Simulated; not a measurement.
# Ce3Hg9, r2SCAN: a self-consistent calculation at fixed positions

Program: an electronic-structure code (development build), plane waves with its own PAW datasets. The cell is a known structure type with other elements put in, at an estimated volume. It was generated, and needn't be a real material.

## Input

Lengths are in Å, energies in eV and positions fractional. Keys for the starting density, mixing and convergence are left out.

```yaml
crystal:
  lattice:
    - [7.25239, 0.0, 0.0]
    - [-3.626195, 6.280757, 0.0]
    - [0.0, -4.187167, 8.273461]
  atoms:
    - { symbol: Ce, position: [0.0, 0.0, 0.0] }
    - { symbol: Hg, position: [0.5, 0.0, 0.0] }
    - { symbol: Hg, position: [0.0, 0.5, 0.0] }
    - { symbol: Hg, position: [0.5, 0.5, 0.0] }
    - { symbol: Ce, position: [0.21754, 0.43508, 0.65262] }
    - { symbol: Ce, position: [0.78246, 0.56492, 0.34738] }
    - { symbol: Hg, position: [0.2964, 0.5928, 0.3309] }
    - { symbol: Hg, position: [0.7381, 0.0345, 0.3309] }
    - { symbol: Hg, position: [0.2964, 0.0345, 0.3309] }
    - { symbol: Hg, position: [0.2619, 0.9655, 0.6691] }
    - { symbol: Hg, position: [0.7036, 0.4072, 0.6691] }
    - { symbol: Hg, position: [0.7036, 0.9655, 0.6691] }
kpoints:
  mp_grid: { grid: [3, 3, 2], shift: [0.0, 0.5, 0.5] }
magnetization:
  spin_polarized: false
scf:
  occupations: { method: fermi_dirac }
hamiltonian:
  pseudopotentials: { kind: paw }
  xc: r2scan
basis:
  ecutwfc: 500
```

## Result

- Free energy: -144221.1937 eV per cell, -12018.4328 eV per atom (its zero depends on the PAW datasets)
- Energy extrapolated to zero smearing: -144220.6156 eV per cell
- Valence electrons: 216
- k-points at the start of the run: 9 (the crystal's symmetry wasn't imposed)
- Spin: not polarised

Electrons near each atom are the smooth valence density's integral over a sphere (radii in Å: Ce 1.40, Hg 1.40). The spheres may overlap, only waves up to 11 Å⁻¹ are summed, and the values aren't ionic charges.

| Atom | Electrons |
|---|---|
| Ce 1 | 9.14 |
| Hg 2 | 18.52 |
| Hg 3 | 18.52 |
| Hg 4 | 18.52 |
| Ce 5 | 9.14 |
| Ce 6 | 9.14 |
| Hg 7 | 18.53 |
| Hg 8 | 18.53 |
| Hg 9 | 18.53 |
| Hg 10 | 18.53 |
| Hg 11 | 18.53 |
| Hg 12 | 18.53 |

Long-wave Fourier components of the smooth valence density, as its integral over the cell times exp(-iG·r), in electrons:

| h k l | d, Å | Re | Im |
|---|---|---|---|
| 0 1 -1 | 6.089 | -27.8 | 0.00 |
| 1 0 0 | 6.089 | -27.9 | 0.00 |
| 1 -1 0 | 6.089 | -27.9 | 0.00 |
| 0 1 0 | 5.604 | 14.1 | 0.00 |
| 1 0 -1 | 5.604 | 14.1 | 0.00 |
| 1 -1 1 | 5.604 | 14.1 | 0.00 |
| 1 0 1 | 4.414 | -14.3 | 0.00 |
| 1 -1 -1 | 4.414 | -14.3 | 0.00 |
| 0 1 -2 | 4.414 | -14.3 | 0.00 |
| 0 0 2 | 4.137 | -0.28 | 0.00 |
| 0 1 1 | 3.894 | -10.9 | 0.00 |
| 1 0 -2 | 3.894 | -10.9 | 0.00 |
| 1 -1 2 | 3.894 | -10.9 | 0.00 |
| 1 1 -1 | 3.626 | -21.8 | 0.00 |

This state isn't known to be the ground state.
